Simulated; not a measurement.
# CsO3Be, r2SCAN: a self-consistent calculation at fixed positions

Program: an electronic-structure code (development build), plane waves with its own PAW datasets. The cell is a known structure type with other elements put in, at an estimated volume. It was generated, and needn't be a real material.

## Input

Lengths are in Å, energies in eV and positions fractional. Keys for the starting density, mixing and convergence are left out.

```yaml
crystal:
  lattice:
    - [2.892646, 1.670071, 2.587171]
    - [-2.892646, 1.670071, 2.587171]
    - [0.0, -3.340142, 2.587171]
  atoms:
    - { symbol: Cs, position: [0.0, 0.0, 0.0] }
    - { symbol: O, position: [0.5277, 0.1389, 0.5277] }
    - { symbol: O, position: [0.5277, 0.5277, 0.1389] }
    - { symbol: O, position: [0.1389, 0.5277, 0.5277] }
    - { symbol: Be, position: [0.4668, 0.4668, 0.4668] }
kpoints:
  mp_grid: { grid: [4, 4, 4], shift: [0.5, 0.5, 0.5] }
magnetization:
  spin_polarized: false
scf:
  occupations: { method: fermi_dirac, width: 0.0143 }
  lower_state_search: "off"
hamiltonian:
  pseudopotentials: { kind: paw }
  xc: r2scan
basis:
  ecutwfc: 500
```

## Result

- Free energy: -7479.3148 eV per cell, -1495.8630 eV per atom (its zero depends on the PAW datasets)
- Energy extrapolated to zero smearing: -7479.3098 eV per cell
- Valence electrons: 29
- k-points at the start of the run: 10
- Spin: not polarised

Electrons near each atom are the smooth valence density's integral over a sphere (radii in Å: Cs 1.40, O 0.95, Be 1.31). The spheres may overlap, only waves up to 11 Å⁻¹ are summed, and the values aren't ionic charges.

| Atom | Electrons |
|---|---|
| Cs 1 | 6.69 |
| O 2 | 5.54 |
| O 3 | 5.54 |
| O 4 | 5.54 |
| Be 5 | 6.71 |

Long-wave Fourier components of the smooth valence density, as its integral over the cell times exp(-iG·r), in electrons:

| h k l | d, Å | Re | Im |
|---|---|---|---|
| 0 0 1 | 4.209 | -2.89 | -2.42 |
| 0 1 0 | 4.209 | -2.89 | -2.42 |
| 1 0 0 | 4.209 | -2.89 | -2.42 |
| 1 1 0 | 3.068 | 3.35 | 6.56 |
| 0 1 1 | 3.068 | 3.35 | 6.56 |
| 1 0 1 | 3.068 | 3.35 | 6.56 |
| 0 1 -1 | 2.893 | 0.92 | 0.00 |
| 1 0 -1 | 2.893 | 0.92 | 0.00 |
| 1 -1 0 | 2.893 | 0.92 | 0.00 |
| 1 1 1 | 2.587 | 5.79 | -11.4 |
| 1 1 -1 | 2.384 | 9.26 | -3.93 |
| 1 -1 1 | 2.384 | 9.26 | -3.93 |
| 1 -1 -1 | 2.384 | 9.26 | 3.93 |
| 0 0 2 | 2.105 | 6.46 | -5.09 |

This state isn't known to be the ground state.
